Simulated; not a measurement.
# NaScS2Se, PBE: a self-consistent calculation at fixed positions

Program: an electronic-structure code (development build), plane waves with its own PAW datasets. The cell is a crystal's, with a point defect. It was generated, and needn't be a real material.

## Input

Lengths are in Å, energies in eV and positions fractional. Keys for the starting density, mixing and convergence are left out.

```yaml
crystal:
  lattice:
    - [1.996364, 3.412225, 0.033719]
    - [-1.946366, 3.383358, -0.070707]
    - [0.189246, -2.3073, 7.898158]
  atoms:
    - { symbol: Na, position: [0.987593, 0.01335, 0.996844] }
    - { symbol: Sc, position: [0.512652, 0.497686, 0.501715] }
    - { symbol: S, position: [0.228243, 0.217101, 0.680191] }
    - { symbol: S, position: [0.769903, 0.773098, 0.323193] }
    - { symbol: Se, position: [0.125314, 0.113657, 0.345682] }
kpoints:
  mp_grid: { grid: [5, 5, 3], shift: [0.0, 0.0, 0.5] }
magnetization:
  spin_polarized: false
scf:
  occupations: { method: fermi_dirac }
  lower_state_search: "off"
hamiltonian:
  pseudopotentials: { kind: paw }
  xc: pbe
basis:
  ecutwfc: 420
```

## Result

- Free energy: -10897.0370 eV per cell, -2179.4074 eV per atom (its zero depends on the PAW datasets)
- Energy extrapolated to zero smearing: -10897.0285 eV per cell
- Valence electrons: 48
- k-points at the start of the run: 38
- Spin: not polarised

Electrons near each atom are the smooth valence density's integral over a sphere (radii in Å: Na 1.40, Sc 1.40, S 1.32, Se 1.40). The spheres may overlap, only waves up to 11 Å⁻¹ are summed, and the values aren't ionic charges.

| Atom | Electrons |
|---|---|
| Na 1 | 8.19 |
| Sc 2 | 9.89 |
| S 3 | 5.35 |
| S 4 | 5.75 |
| Se 5 | 15.70 |

Long-wave Fourier components of the smooth valence density, as its integral over the cell times exp(-iG·r), in electrons:

| h k l | d, Å | Re | Im |
|---|---|---|---|
| 0 0 1 | 7.877 | -14.7 | -11.9 |
| 0 0 2 | 3.939 | 5.56 | 11.9 |
| 1 0 0 | 3.414 | 9.14 | -7.31 |
| 1 1 -1 | 3.368 | 10.1 | 7.57 |
| 0 1 0 | 3.327 | 9.89 | -8.32 |
| 0 1 -1 | 3.299 | 9.09 | 10.7 |
| 1 0 -1 | 3.259 | 10.0 | 11.1 |
| 1 1 0 | 3.255 | 8.70 | -12.1 |
| 1 0 1 | 3.019 | 6.76 | -1.95 |
| 1 1 -2 | 2.960 | 6.88 | 2.85 |
| 0 1 1 | 2.875 | 6.38 | -2.98 |
| 0 1 -2 | 2.821 | -5.77 | -5.63 |
| 1 1 1 | 2.744 | -5.28 | 5.69 |
| 1 0 -2 | 2.724 | -5.75 | -3.33 |

This state isn't known to be the ground state.
